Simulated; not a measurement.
# C4La2B4, PBE: a self-consistent calculation at fixed positions

Program: an electronic-structure code (development build), plane waves with its own PAW datasets. The cell is a known structure type with other elements put in, then strained and with its atoms displaced. It was generated, and needn't be a real material.

## Input

Lengths are in Å, energies in eV and positions fractional. Keys for the starting density, mixing and convergence are left out.

```yaml
crystal:
  lattice:
    - [5.361358, 0.06418, 0.073371]
    - [0.06418, 5.383777, -0.11092]
    - [0.052014, -0.078633, 3.979774]
  atoms:
    - { symbol: C, position: [0.183675, 0.662222, 0.483529] }
    - { symbol: C, position: [0.350131, 0.173734, 0.509008] }
    - { symbol: C, position: [0.843078, 0.341617, 0.530385] }
    - { symbol: C, position: [0.674621, 0.854575, 0.522068] }
    - { symbol: La, position: [0.009777, 0.994472, 0.014403] }
    - { symbol: La, position: [0.479403, 0.508571, 0.002049] }
    - { symbol: B, position: [0.378639, 0.874762, 0.511673] }
    - { symbol: B, position: [0.130335, 0.392784, 0.501897] }
    - { symbol: B, position: [0.605599, 0.17313, 0.487009] }
    - { symbol: B, position: [0.865493, 0.648189, 0.484364] }
kpoints:
  mp_grid: { grid: [4, 4, 5], shift: [0.5, 0.0, 0.5] }
magnetization:
  spin_polarized: false
scf:
  occupations: { method: fermi_dirac }
  lower_state_search: "off"
hamiltonian:
  pseudopotentials: { kind: paw }
  xc: pbe
basis:
  ecutwfc: 420
```

## Result

- Free energy: -14130.1219 eV per cell, -1413.0122 eV per atom (its zero depends on the PAW datasets)
- Energy extrapolated to zero smearing: -14130.0898 eV per cell
- Valence electrons: 50
- k-points at the start of the run: 40
- Spin: not polarised

Electrons near each atom are the smooth valence density's integral over a sphere (radii in Å: C 1.06, La 1.40, B 1.15). The spheres may overlap, only waves up to 11 Å⁻¹ are summed, and the values aren't ionic charges.

| Atom | Electrons |
|---|---|
| C 1 | 4.34 |
| C 2 | 4.45 |
| C 3 | 4.19 |
| C 4 | 4.23 |
| La 5 | 8.28 |
| La 6 | 8.36 |
| B 7 | 3.74 |
| B 8 | 3.88 |
| B 9 | 3.96 |
| B 10 | 3.64 |

Long-wave Fourier components of the smooth valence density, as its integral over the cell times exp(-iG·r), in electrons:

| h k l | d, Å | Re | Im |
|---|---|---|---|
| 0 1 0 | 5.379 | -0.48 | 0.40 |
| 1 0 0 | 5.359 | -0.68 | -1.60 |
| 0 0 1 | 3.976 | -7.82 | 0.06 |
| 1 1 0 | 3.844 | 5.12 | 1.39 |
| 1 -1 0 | 3.750 | 4.55 | 0.28 |
| 0 1 -1 | 3.262 | -0.21 | 0.73 |
| 1 0 1 | 3.236 | -0.12 | -1.23 |
| 1 0 -1 | 3.152 | 1.11 | -0.17 |
| 0 1 1 | 3.137 | 0.67 | 0.51 |
| 1 -1 1 | 2.796 | 11.3 | 0.04 |
| 1 1 -1 | 2.777 | 10.7 | -0.03 |
| 1 1 1 | 2.751 | 12.0 | -1.35 |
| 0 2 0 | 2.690 | 1.92 | 0.48 |
| 2 0 0 | 2.679 | 2.09 | 1.19 |

This state isn't known to be the ground state.
